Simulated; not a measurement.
# P5Ir10, a composed functional: a self-consistent calculation at fixed positions

Program: an electronic-structure code (development build), plane waves with its own PAW datasets. The cell is a slab in vacuum. It was generated, and needn't be a real material.

## Input

Lengths are in Å, energies in eV and positions fractional. Keys for the starting density, mixing and convergence are left out.

```yaml
crystal:
  lattice:
    - [3.837315, 0.0, 0.0]
    - [1.796875, 3.356409, 0.0]
    - [0.0, 0.0, 26.99259]
  atoms:
    - { symbol: P, position: [0.100417, 0.206476, 0.060313] }
    - { symbol: P, position: [0.420019, 0.569396, 0.180128] }
    - { symbol: P, position: [0.90268, 0.814864, 0.30002] }
    - { symbol: P, position: [0.136443, 0.249179, 0.410691] }
    - { symbol: P, position: [0.492754, 0.628494, 0.544524] }
    - { symbol: Ir, position: [0.471634, 0.530438, 0.090194] }
    - { symbol: Ir, position: [0.770923, 0.910481, 0.203253] }
    - { symbol: Ir, position: [0.183339, 0.237751, 0.325927] }
    - { symbol: Ir, position: [0.490304, 0.618419, 0.439843] }
    - { symbol: Ir, position: [0.886646, 0.876611, 0.562629] }
    - { symbol: Ir, position: [0.889009, 0.807036, 0.031784] }
    - { symbol: Ir, position: [0.176986, 0.233971, 0.145913] }
    - { symbol: Ir, position: [0.447215, 0.522623, 0.267031] }
    - { symbol: Ir, position: [0.874052, 0.912218, 0.384331] }
    - { symbol: Ir, position: [0.213302, 0.217622, 0.500521] }
kpoints:
  mp_grid: { grid: [5, 5, 1], shift: [0.0, 0.5, 0.0] }
magnetization:
  spin_polarized: false
scf:
  occupations: { method: gaussian, width: 0.0293 }
  lower_state_search: "off"
hamiltonian:
  pseudopotentials: { kind: paw }
  xc: { exchange: { slater: 0.4, b88: 0.6 }, correlation: pbe }
basis:
  ecutwfc: 420
```

## Result

- Free energy: -121838.8823 eV per cell, -8122.5922 eV per atom (its zero depends on the PAW datasets)
- Energy extrapolated to zero smearing: -121838.8817 eV per cell
- Valence electrons: 195
- k-points at the start of the run: 13
- Spin: not polarised

Electrons near each atom are the smooth valence density's integral over a sphere (radii in Å: P 1.39, Ir 1.40). The spheres may overlap, only waves up to 11 Å⁻¹ are summed, and the values aren't ionic charges.

| Atom | Electrons |
|---|---|
| P 1 | 6.07 |
| P 2 | 6.27 |
| P 3 | 6.51 |
| P 4 | 6.37 |
| P 5 | 5.70 |
| Ir 6 | 16.54 |
| Ir 7 | 16.46 |
| Ir 8 | 16.80 |
| Ir 9 | 16.41 |
| Ir 10 | 16.32 |
| Ir 11 | 16.29 |
| Ir 12 | 16.68 |
| Ir 13 | 16.64 |
| Ir 14 | 16.74 |
| Ir 15 | 16.21 |

Long-wave Fourier components of the smooth valence density, as its integral over the cell times exp(-iG·r), in electrons:

| h k l | d, Å | Re | Im |
|---|---|---|---|
| 0 0 1 | 26.993 | -28.1 | -96.9 |
| 0 0 2 | 13.496 | 23.2 | -15.9 |
| 0 0 3 | 8.998 | -16.0 | -17.4 |
| 0 0 4 | 6.748 | 3.57 | -22.5 |
| 0 0 5 | 5.399 | -1.41 | 2.09 |
| 0 0 6 | 4.499 | -4.87 | -17.6 |
| 0 0 7 | 3.856 | 8.66 | -4.01 |
| 1 0 0 | 3.383 | 6.63 | -6.85 |
| 0 0 8 | 3.374 | -14.9 | -13.5 |
| 1 0 1 | 3.357 | -11.5 | 11.1 |
| 1 0 -1 | 3.357 | 5.32 | 0.39 |
| 0 1 0 | 3.356 | 2.71 | 8.30 |
| 0 1 1 | 3.331 | -13.3 | 7.69 |
| 0 1 -1 | 3.331 | -5.25 | -3.09 |

This state isn't known to be the ground state.
